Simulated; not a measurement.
# Tl2Y4, PBEsol: a self-consistent calculation at fixed positions

Program: an electronic-structure code (development build), plane waves with its own PAW datasets. The cell is a known structure type with other elements put in, at an estimated volume. It was generated, and needn't be a real material.

## Input

Lengths are in Å, energies in eV and positions fractional. Keys for the starting density, mixing and convergence are left out.

```yaml
crystal:
  lattice:
    - [2.66063, 4.608345, 0.0]
    - [-2.66063, 4.608345, 0.0]
    - [0.0, 0.0, 6.638022]
  atoms:
    - { symbol: Tl, position: [0.3333, 0.3334, 0.25] }
    - { symbol: Tl, position: [0.6666, 0.6667, 0.75] }
    - { symbol: "Y", position: [0.3333, 0.3334, 0.75] }
    - { symbol: "Y", position: [0.6666, 0.6667, 0.25] }
    - { symbol: "Y", position: [0.0, 0.0, 0.0] }
    - { symbol: "Y", position: [0.0, 0.0, 0.5] }
kpoints:
  mp_grid: { grid: [4, 4, 3], shift: [0.0, 0.0, 0.5] }
magnetization:
  spin_polarized: false
scf:
  occupations: { method: fermi_dirac }
  lower_state_search: "off"
hamiltonian:
  pseudopotentials: { kind: paw }
  xc: pbesol
basis:
  ecutwfc: 420
```

## Result

- Free energy: -37774.0119 eV per cell, -6295.6686 eV per atom (its zero depends on the PAW datasets)
- Energy extrapolated to zero smearing: -37773.9020 eV per cell
- Valence electrons: 70
- k-points at the start of the run: 14
- Spin: not polarised

Electrons near each atom are the smooth valence density's integral over a sphere (radii in Å: Tl 1.40, Y 1.40). The spheres may overlap, only waves up to 11 Å⁻¹ are summed, and the values aren't ionic charges.

| Atom | Electrons |
|---|---|
| Tl 1 | 11.47 |
| Tl 2 | 11.47 |
| Y 3 | 8.90 |
| Y 4 | 8.90 |
| Y 5 | 8.89 |
| Y 6 | 8.89 |

Long-wave Fourier components of the smooth valence density, as its integral over the cell times exp(-iG·r), in electrons:

| h k l | d, Å | Re | Im |
|---|---|---|---|
| 0 1 0 | 4.608 | -2.12 | 0.01 |
| 1 0 0 | 4.608 | -2.12 | -0.01 |
| 1 1 0 | 4.608 | -2.11 | 0.00 |
| 0 1 1 | 3.785 | -3.52 | 0.00 |
| 0 1 -1 | 3.785 | 3.52 | 0.00 |
| 1 0 1 | 3.785 | -3.52 | 0.00 |
| 1 0 -1 | 3.785 | 3.52 | 0.00 |
| 1 1 1 | 3.785 | 3.52 | 0.00 |
| 1 1 -1 | 3.785 | -3.52 | 0.00 |
| 0 0 2 | 3.319 | -15.5 | 0.00 |
| 0 1 2 | 2.693 | 19.7 | 0.00 |
| 0 1 -2 | 2.693 | 19.7 | 0.00 |
| 1 0 2 | 2.693 | 19.7 | 0.00 |
| 1 0 -2 | 2.693 | 19.7 | 0.00 |

This state isn't known to be the ground state.
